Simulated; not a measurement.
# Se3RbCa, r2SCAN: a self-consistent calculation at fixed positions

Program: an electronic-structure code (development build), plane waves with its own PAW datasets. The cell is a known structure type with other elements put in, then strained and with its atoms displaced. It was generated, and needn't be a real material.

## Input

Lengths are in Å, energies in eV and positions fractional. Keys for the starting density, mixing and convergence are left out.

```yaml
crystal:
  lattice:
    - [5.245134, -0.132156, -0.036277]
    - [-0.132156, 5.045464, 0.016016]
    - [-0.036277, 0.016016, 4.945272]
  atoms:
    - { symbol: Se, position: [0.012772, 0.493331, 0.442626] }
    - { symbol: Se, position: [0.547583, 0.955354, 0.484537] }
    - { symbol: Se, position: [0.451799, 0.546004, 0.990021] }
    - { symbol: Rb, position: [0.971041, 0.960377, 0.003342] }
    - { symbol: Ca, position: [0.522967, 0.516228, 0.442418] }
kpoints:
  mp_grid: { grid: [4, 4, 4], shift: [0.5, 0.0, 0.5] }
magnetization:
  spin_polarized: false
scf:
  occupations: { method: fermi_dirac }
  lower_state_search: "off"
hamiltonian:
  pseudopotentials: { kind: paw }
  xc: r2scan
basis:
  ecutwfc: 500
```

## Result

- Free energy: -21535.0828 eV per cell, -4307.0166 eV per atom (its zero depends on the PAW datasets)
- Energy extrapolated to zero smearing: -21535.0050 eV per cell
- Valence electrons: 67
- k-points at the start of the run: 32
- Spin: not polarised

Electrons near each atom are the smooth valence density's integral over a sphere (radii in Å: Se 1.40, Rb 1.40, Ca 1.40). The spheres may overlap, only waves up to 11 Å⁻¹ are summed, and the values aren't ionic charges.

| Atom | Electrons |
|---|---|
| Se 1 | 14.95 |
| Se 2 | 15.07 |
| Se 3 | 15.06 |
| Rb 4 | 7.49 |
| Ca 5 | 9.32 |

Long-wave Fourier components of the smooth valence density, as its integral over the cell times exp(-iG·r), in electrons:

| h k l | d, Å | Re | Im |
|---|---|---|---|
| 1 0 0 | 5.239 | -14.0 | 1.19 |
| 0 1 0 | 5.040 | -15.2 | 9.59 |
| 0 0 1 | 4.945 | -13.6 | -8.22 |
| 1 -1 0 | 3.729 | -0.35 | 14.5 |
| 1 0 -1 | 3.622 | -0.85 | -4.55 |
| 1 0 1 | 3.571 | 0.34 | -7.81 |
| 1 1 0 | 3.543 | -1.18 | 1.33 |
| 0 1 1 | 3.540 | -0.66 | 5.76 |
| 0 1 -1 | 3.519 | -1.12 | -3.40 |
| 1 -1 -1 | 2.998 | 26.4 | -4.33 |
| 1 -1 1 | 2.957 | 27.3 | 1.93 |
| 1 1 -1 | 2.887 | 30.1 | -0.98 |
| 1 1 1 | 2.873 | 29.2 | 5.92 |
| 2 0 0 | 2.620 | 34.0 | -1.73 |

This state isn't known to be the ground state.
